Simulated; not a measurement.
# Bi2K6, a composed functional: a self-consistent calculation at fixed positions

Program: an electronic-structure code (development build), plane waves with its own PAW datasets. The cell is strained, with displaced atoms. It was generated, and needn't be a real material.

## Input

Lengths are in Å, energies in eV and positions fractional. Keys for the starting density, mixing and convergence are left out.

```yaml
crystal:
  lattice:
    - [3.094442, 5.389146, 0.034787]
    - [-3.171842, 5.433833, -0.125549]
    - [0.28374, -0.092733, 11.18691]
  atoms:
    - { symbol: Bi, position: [0.339934, 0.334434, 0.242432] }
    - { symbol: Bi, position: [0.651788, 0.666174, 0.734918] }
    - { symbol: K, position: [0.981109, 0.028008, 0.264283] }
    - { symbol: K, position: [0.988631, 0.028857, 0.749046] }
    - { symbol: K, position: [0.348791, 0.344102, 0.57771] }
    - { symbol: K, position: [0.653448, 0.673431, 0.076456] }
    - { symbol: K, position: [0.315289, 0.321516, 0.931692] }
    - { symbol: K, position: [0.626773, 0.688124, 0.404071] }
kpoints:
  mp_grid: { grid: [4, 4, 2], shift: [0.0, 0.0, 0.5] }
magnetization:
  spin_polarized: false
scf:
  occupations: { method: cold, width: 0.0168 }
  lower_state_search: "off"
hamiltonian:
  pseudopotentials: { kind: paw }
  xc: { exchange: { rpbe: 0.23, pbe: 0.77 }, correlation: lyp }
basis:
  ecutwfc: 420
```

## Result

- Free energy: -34012.3482 eV per cell, -4251.5435 eV per atom (its zero depends on the PAW datasets)
- Energy extrapolated to zero smearing: -34012.3482 eV per cell
- Valence electrons: 84
- k-points at the start of the run: 16
- Spin: not polarised

Electrons near each atom are the smooth valence density's integral over a sphere (radii in Å: Bi 1.40, K 1.40). The spheres may overlap, only waves up to 11 Å⁻¹ are summed, and the values aren't ionic charges.

| Atom | Electrons |
|---|---|
| Bi 1 | 12.89 |
| Bi 2 | 12.87 |
| K 3 | 7.84 |
| K 4 | 7.83 |
| K 5 | 7.82 |
| K 6 | 7.81 |
| K 7 | 7.82 |
| K 8 | 7.82 |

Long-wave Fourier components of the smooth valence density, as the integral over the cell of the density times exp(-iG·r), in electrons:

| h k l | d, Å | Re | Im |
|---|---|---|---|
| 0 0 1 | 11.175 | -0.74 | -1.20 |
| 0 0 2 | 5.587 | -23.8 | -2.06 |
| 0 1 0 | 5.451 | -11.6 | -1.94 |
| 1 1 0 | 5.410 | -9.96 | -2.21 |
| 1 0 0 | 5.387 | -15.7 | -0.40 |
| 0 1 -1 | 5.003 | 8.35 | -1.75 |
| 1 0 1 | 4.921 | -7.37 | -0.18 |
| 1 1 -1 | 4.901 | -12.9 | -0.16 |
| 1 1 1 | 4.839 | 6.89 | 0.94 |
| 0 1 1 | 4.801 | -8.82 | -1.73 |
| 1 0 -1 | 4.786 | 9.58 | -2.35 |
| 0 1 -2 | 4.008 | -8.20 | -2.51 |
| 1 0 2 | 3.949 | -7.39 | -0.16 |
| 1 1 -2 | 3.919 | -11.0 | 1.16 |

This state isn't known to be the ground state.
